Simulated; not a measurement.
# LuBi2O4Br, PBEsol with spin-orbit coupling: a self-consistent calculation at fixed positions

Program: an electronic-structure code (development build), plane waves with its own PAW datasets. The cell is strained, with displaced atoms. It was generated, and needn't be a real material.

## Input

Lengths are in Å, energies in eV and positions fractional. Keys for the starting density, mixing and convergence are left out.

```yaml
crystal:
  lattice:
    - [3.99734, 0.098508, -0.181103]
    - [0.098508, 3.871493, -0.013132]
    - [-0.430031, -0.031181, 9.027912]
  atoms:
    - { symbol: Lu, position: [0.968557, 0.997346, 0.003063] }
    - { symbol: Bi, position: [0.50571, 0.48381, 0.726241] }
    - { symbol: Bi, position: [0.512974, 0.504905, 0.22625] }
    - { symbol: O, position: [0.496947, 0.064384, 0.853434] }
    - { symbol: O, position: [0.985301, 0.57202, 0.84714] }
    - { symbol: O, position: [0.55744, 0.019166, 0.149283] }
    - { symbol: O, position: [0.980673, 0.491896, 0.14826] }
    - { symbol: Br, position: [0.013663, 0.021717, 0.507848] }
kpoints:
  mp_grid: { grid: [5, 5, 2], shift: [0.5, 0.0, 0.5] }
magnetization:
  noncollinear: true
  spin_orbit: true
scf:
  occupations: { method: fermi_dirac }
hamiltonian:
  pseudopotentials: { kind: paw_fr }
  xc: pbesol
basis:
  ecutwfc: 420
```

## Result

- Free energy: -44177.1834 eV per cell, -5522.1479 eV per atom (its zero depends on the PAW datasets)
- Energy extrapolated to zero smearing: -44177.1833 eV per cell
- Valence electrons: 86
- k-points at the start of the run: 25
- Spin: spinor wavefunctions, with every site's spin moment under 0.01 μB

Electrons near each atom are the smooth valence density's integral over a sphere (radii in Å: Lu 1.40, Bi 1.40, O 0.95, Br 1.40). The spheres may overlap, only waves up to 11 Å⁻¹ are summed, and the values aren't ionic charges.

| Atom | Electrons |
|---|---|
| Lu 1 | 23.05 |
| Bi 2 | 12.86 |
| Bi 3 | 13.12 |
| O 4 | 5.71 |
| O 5 | 5.66 |
| O 6 | 5.80 |
| O 7 | 5.76 |
| Br 8 | 6.03 |

Long-wave Fourier components of the smooth valence density, as its integral over the cell times exp(-iG·r), in electrons:

| h k l | d, Å | Re | Im |
|---|---|---|---|
| 0 0 1 | 8.999 | 31.0 | -0.05 |
| 0 0 2 | 4.500 | -1.70 | -7.54 |
| 1 0 0 | 3.981 | 4.03 | 7.48 |
| 0 1 0 | 3.868 | 4.18 | -1.54 |
| 1 0 -1 | 3.772 | 12.8 | 6.13 |
| 0 1 -1 | 3.558 | 15.0 | 0.65 |
| 0 1 1 | 3.549 | 15.6 | 0.38 |
| 1 0 1 | 3.522 | 16.9 | 5.39 |
| 1 0 -2 | 3.128 | 33.5 | -1.88 |
| 0 0 3 | 3.000 | -2.60 | -0.63 |
| 0 1 -2 | 2.938 | 35.6 | -3.44 |
| 0 1 2 | 2.928 | 33.5 | 4.12 |
| 1 0 2 | 2.853 | 34.9 | 4.63 |
| 1 1 0 | 2.845 | 17.2 | 7.12 |

This state isn't known to be the ground state.
